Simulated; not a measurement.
# PrGe2Os2, a composed functional: a self-consistent calculation at fixed positions

Program: an electronic-structure code (development build), plane waves with its own PAW datasets. The cell is a known structure type with other elements put in, then strained and with its atoms displaced. It was generated, and needn't be a real material.

## Input

Lengths are in Å, energies in eV and positions fractional. Keys for the starting density, mixing and convergence are left out.

```yaml
crystal:
  lattice:
    - [0.083737, 4.161054, -0.082299]
    - [4.133587, 0.083737, -0.011088]
    - [2.121832, 2.220149, -4.985806]
  atoms:
    - { symbol: Pr, position: [0.001171, 0.985852, 0.969878] }
    - { symbol: Ge, position: [0.343057, 0.332242, 0.290125] }
    - { symbol: Ge, position: [0.664345, 0.649876, 0.714932] }
    - { symbol: Os, position: [0.767543, 0.270492, 0.506582] }
    - { symbol: Os, position: [0.261249, 0.661994, 0.578276] }
kpoints:
  mp_grid: { grid: [5, 5, 4], shift: [0.5, 0.5, 0.5] }
magnetization:
  spin_polarized: false
scf:
  occupations: { method: fermi_dirac }
  lower_state_search: "off"
hamiltonian:
  pseudopotentials: { kind: paw }
  xc: { exchange: rpbe, correlation: pbe }
basis:
  ecutwfc: 420
```

## Result

- Free energy: -38339.3188 eV per cell, -7667.8638 eV per atom (its zero depends on the PAW datasets)
- Energy extrapolated to zero smearing: -38339.1396 eV per cell
- Valence electrons: 73
- k-points at the start of the run: 50
- Spin: not polarised

Electrons near each atom are the smooth valence density's integral over a sphere (radii in Å: Pr 1.40, Ge 1.40, Os 1.40). The spheres may overlap, only waves up to 11 Å⁻¹ are summed, and the values aren't ionic charges.

| Atom | Electrons |
|---|---|
| Pr 1 | 10.58 |
| Ge 2 | 13.71 |
| Ge 3 | 14.44 |
| Os 4 | 15.47 |
| Os 5 | 15.56 |

Long-wave Fourier components of the smooth valence density, as its integral over the cell times exp(-iG·r), in electrons:

| h k l | d, Å | Re | Im |
|---|---|---|---|
| 0 0 1 | 4.936 | -20.7 | 8.50 |
| 1 0 1 | 3.886 | -3.47 | 0.38 |
| 0 1 1 | 3.817 | -5.30 | 1.33 |
| 0 1 0 | 3.805 | -11.7 | -1.60 |
| 1 0 0 | 3.778 | -3.64 | 0.18 |
| 1 1 1 | 2.991 | 6.37 | 4.49 |
| 1 -1 0 | 2.873 | 8.20 | 3.00 |
| 1 0 2 | 2.631 | 14.2 | 4.71 |
| 1 1 2 | 2.594 | 17.3 | -4.26 |
| 0 1 2 | 2.579 | 20.7 | 1.82 |
| 0 1 -1 | 2.569 | 28.1 | 4.53 |
| 1 0 -1 | 2.532 | 17.0 | -1.58 |
| 1 1 0 | 2.523 | 10.6 | 1.75 |
| 1 -1 1 | 2.510 | 10.8 | -6.07 |

This state isn't known to be the ground state.
